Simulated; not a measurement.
# Ta4N2, PBEsol: a self-consistent calculation at fixed positions

Program: an electronic-structure code (development build), plane waves with its own PAW datasets. The cell is a known structure type with other elements put in, at an estimated volume. It was generated, and needn't be a real material.

## Input

Lengths are in Å, energies in eV and positions fractional. Keys for the starting density, mixing and convergence are left out.

```yaml
crystal:
  lattice:
    - [0.0, 4.284353, 0.0]
    - [4.284353, 0.0, 0.0]
    - [2.142176, 2.142176, -4.080336]
  atoms:
    - { symbol: Ta, position: [0.258, 0.258, 0.484] }
    - { symbol: Ta, position: [0.008, 0.508, 0.984] }
    - { symbol: Ta, position: [0.492, 0.992, 0.016] }
    - { symbol: Ta, position: [0.742, 0.742, 0.516] }
    - { symbol: "N", position: [0.0, 0.0, 0.0] }
    - { symbol: "N", position: [0.75, 0.25, 0.5] }
kpoints:
  mp_grid: { grid: [5, 5, 5], shift: [0.0, 0.0, 0.5] }
magnetization:
  spin_polarized: false
scf:
  occupations: { method: fermi_dirac, width: 0.0141 }
  lower_state_search: "off"
hamiltonian:
  pseudopotentials: { kind: paw }
  xc: pbesol
basis:
  ecutwfc: 420
```

## Result

- Free energy: -39988.5520 eV per cell, -6664.7587 eV per atom (its zero depends on the PAW datasets)
- Energy extrapolated to zero smearing: -39988.5502 eV per cell
- Valence electrons: 62
- k-points at the start of the run: 18
- Spin: not polarised

Electrons near each atom are the smooth valence density's integral over a sphere (radii in Å: Ta 1.40, N 1.02). The spheres may overlap, only waves up to 11 Å⁻¹ are summed, and the values aren't ionic charges.

| Atom | Electrons |
|---|---|
| Ta 1 | 11.70 |
| Ta 2 | 11.70 |
| Ta 3 | 11.70 |
| Ta 4 | 11.70 |
| N 5 | 5.24 |
| N 6 | 5.24 |

Long-wave Fourier components of the smooth valence density, as its integral over the cell times exp(-iG·r), in electrons:

| h k l | d, Å | Re | Im |
|---|---|---|---|
| 0 1 0 | 3.793 | 2.93 | -2.93 |
| 0 1 1 | 3.793 | 2.93 | 2.93 |
| 1 0 0 | 3.793 | 2.93 | 2.93 |
| 1 0 1 | 3.793 | 2.93 | -2.93 |
| 1 1 0 | 2.432 | -14.0 | 0.00 |
| 1 1 2 | 2.432 | -14.0 | 0.00 |
| 1 -1 1 | 2.432 | -14.0 | 0.00 |
| 1 -1 -1 | 2.432 | -14.0 | 0.00 |
| 0 1 -1 | 2.296 | 3.82 | 3.82 |
| 1 0 -1 | 2.296 | 3.82 | -3.82 |
| 0 1 2 | 2.296 | 3.82 | -3.82 |
| 1 0 2 | 2.296 | 3.82 | 3.82 |
| 0 2 1 | 2.142 | 20.4 | 0.00 |
| 2 0 1 | 2.142 | 20.4 | 0.00 |

This state isn't known to be the ground state.
